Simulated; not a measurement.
# V4O6, r2SCAN +U: a self-consistent calculation at fixed positions

Program: an electronic-structure code (development build), plane waves with its own PAW datasets. The cell matches entry 1011066 of the Crystallography Open Database, at 1.000 times its volume per atom.

## Input

Lengths are in Å, energies in eV and positions fractional. Keys for the starting density, mixing and convergence are left out.

```yaml
crystal:
  lattice:
    - [5.46, 0.0, 0.0]
    - [3.22317, 4.40713, 0.0]
    - [3.22317, 1.63591, 4.09226]
  atoms:
    - { symbol: V, position: [0.1, 0.1, 0.1], spin: 2.0 }
    - { symbol: V, position: [0.4, 0.4, 0.4], spin: -2.0 }
    - { symbol: V, position: [0.9, 0.9, 0.9], spin: 2.0 }
    - { symbol: V, position: [0.6, 0.6, 0.6], spin: -2.0 }
    - { symbol: O, position: [0.7, 0.8, 0.25] }
    - { symbol: O, position: [0.25, 0.7, 0.8] }
    - { symbol: O, position: [0.8, 0.25, 0.7] }
    - { symbol: O, position: [0.3, 0.2, 0.75] }
    - { symbol: O, position: [0.75, 0.3, 0.2] }
    - { symbol: O, position: [0.2, 0.75, 0.3] }
kpoints:
  mp_grid: { grid: [5, 5, 5], shift: [0.5, 0.5, 0.5] }
magnetization:
  spin_polarized: true
scf:
  occupations: { method: fermi_dirac, width: 0.0146 }
hamiltonian:
  pseudopotentials: { kind: paw }
  xc: r2scan
  hubbard: { projectors: atomic, sites: [{ species: V, l: d, u_eff: 3.57 }] }
basis:
  ecutwfc: 500
```

## Result

- Free energy: -15038.5746 eV per cell, -1503.8575 eV per atom (its zero depends on the PAW datasets)
- Energy extrapolated to zero smearing: -15038.5739 eV per cell
- Valence electrons: 88
- k-points at the start of the run: 63 (the crystal's symmetry wasn't imposed)
- Spin: collinear
- Total spin moment of the cell: about 0.0 μB

Electrons near each atom are the smooth valence density's integral over a sphere (radii in Å: V 1.40, O 0.95). The spheres may overlap, only waves up to 11 Å⁻¹ are summed, and the values aren't ionic charges. The spin moments are the program's own, from other spheres that don't overlap.

| Atom | Electrons | Spin moment, μB |
|---|---|---|
| V 1 | 17.77 | 0.84 |
| V 2 | 17.77 | 0.84 |
| V 3 | 17.77 | -0.84 |
| V 4 | 17.77 | -0.84 |
| O 5 | 6.62 | 0.13 |
| O 6 | 6.62 | 0.13 |
| O 7 | 6.62 | 0.13 |
| O 8 | 6.62 | -0.13 |
| O 9 | 6.62 | -0.13 |
| O 10 | 6.62 | -0.13 |

Long-wave Fourier components of the smooth valence density, as its integral over the cell times exp(-iG·r), in electrons:

| h k l | d, Å | Re | Im |
|---|---|---|---|
| 1 0 1 | 3.649 | 20.7 | 0.00 |
| 1 1 0 | 3.649 | 20.7 | 0.00 |
| 0 1 1 | 3.649 | 20.7 | 0.00 |
| 1 2 1 | 2.705 | -32.7 | 0.00 |
| 1 1 2 | 2.705 | -32.7 | 0.00 |
| 2 1 1 | 2.705 | -32.7 | 0.00 |
| 0 1 -1 | 2.471 | 20.6 | 0.00 |
| 1 -1 0 | 2.471 | 20.6 | 0.00 |
| 1 0 -1 | 2.471 | 20.6 | 0.00 |
| 2 2 2 | 2.328 | -44.2 | 0.00 |
| 1 2 0 | 2.183 | -8.43 | 0.00 |
| 1 0 2 | 2.183 | 8.43 | 0.00 |
| 0 2 1 | 2.183 | 8.43 | 0.00 |
| 0 1 2 | 2.183 | -8.43 | 0.00 |

This state isn't known to be the ground state.
